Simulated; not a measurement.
# Pd3Tl3Hf3, PBE: a self-consistent calculation at fixed positions

Program: an electronic-structure code (development build), plane waves with its own PAW datasets. The cell is a known structure type with other elements put in, then strained and with its atoms displaced. It was generated, and needn't be a real material.

## Input

Lengths are in Å, energies in eV and positions fractional. Keys for the starting density, mixing and convergence are left out.

```yaml
crystal:
  lattice:
    - [7.277733, -0.004269, -0.010696]
    - [-3.642564, 6.261693, 0.005134]
    - [-0.005407, -0.000125, 3.619301]
  atoms:
    - { symbol: Pd, position: [0.997425, 0.988527, 0.502832] }
    - { symbol: Tl, position: [0.243147, 0.994394, 0.985448] }
    - { symbol: Tl, position: [0.754969, 0.750231, 0.003177] }
    - { symbol: Tl, position: [0.000227, 0.248047, 0.00725] }
    - { symbol: Pd, position: [0.335527, 0.66135, 0.004006] }
    - { symbol: Pd, position: [0.670746, 0.338946, 0.000915] }
    - { symbol: Hf, position: [0.583221, 0.999168, 0.49346] }
    - { symbol: Hf, position: [0.424298, 0.421575, 0.509513] }
    - { symbol: Hf, position: [0.998298, 0.580768, 0.498415] }
kpoints:
  mp_grid: { grid: [3, 3, 5], shift: [0.0, 0.0, 0.0] }
magnetization:
  spin_polarized: false
scf:
  occupations: { method: fermi_dirac }
  lower_state_search: "off"
hamiltonian:
  pseudopotentials: { kind: paw }
  xc: pbe
basis:
  ecutwfc: 420
```

## Result

- Free energy: -102416.0740 eV per cell, -11379.5638 eV per atom (its zero depends on the PAW datasets)
- Energy extrapolated to zero smearing: -102416.0295 eV per cell
- Valence electrons: 171
- k-points at the start of the run: 23
- Spin: not polarised

Electrons near each atom are the smooth valence density's integral over a sphere (radii in Å: Pd 1.40, Tl 1.40, Hf 1.40). The spheres may overlap, only waves up to 11 Å⁻¹ are summed, and the values aren't ionic charges.

| Atom | Electrons |
|---|---|
| Pd 1 | 17.92 |
| Tl 2 | 11.71 |
| Tl 3 | 11.76 |
| Tl 4 | 11.67 |
| Pd 5 | 17.56 |
| Pd 6 | 17.58 |
| Hf 7 | 23.85 |
| Hf 8 | 23.88 |
| Hf 9 | 23.89 |

Long-wave Fourier components of the smooth valence density, as its integral over the cell times exp(-iG·r), in electrons:

| h k l | d, Å | Re | Im |
|---|---|---|---|
| 1 -1 0 | 6.295 | -5.03 | -1.14 |
| 1 0 0 | 6.289 | -5.59 | 1.78 |
| 0 1 0 | 6.260 | -7.43 | 2.00 |
| 2 -1 0 | 3.639 | 7.74 | -20.5 |
| 1 -2 0 | 3.622 | 7.43 | 17.3 |
| 0 0 1 | 3.619 | -20.0 | 0.21 |
| 1 1 0 | 3.618 | 9.38 | 19.1 |
| 2 -2 0 | 3.147 | 27.2 | -1.98 |
| 2 0 0 | 3.144 | 29.7 | 0.17 |
| 1 -1 -1 | 3.141 | -4.55 | -1.24 |
| 1 0 -1 | 3.140 | -4.28 | -0.49 |
| 1 -1 1 | 3.134 | -1.52 | 2.97 |
| 1 0 1 | 3.133 | -1.35 | -1.27 |
| 0 1 -1 | 3.133 | -4.61 | -0.50 |

This state isn't known to be the ground state.
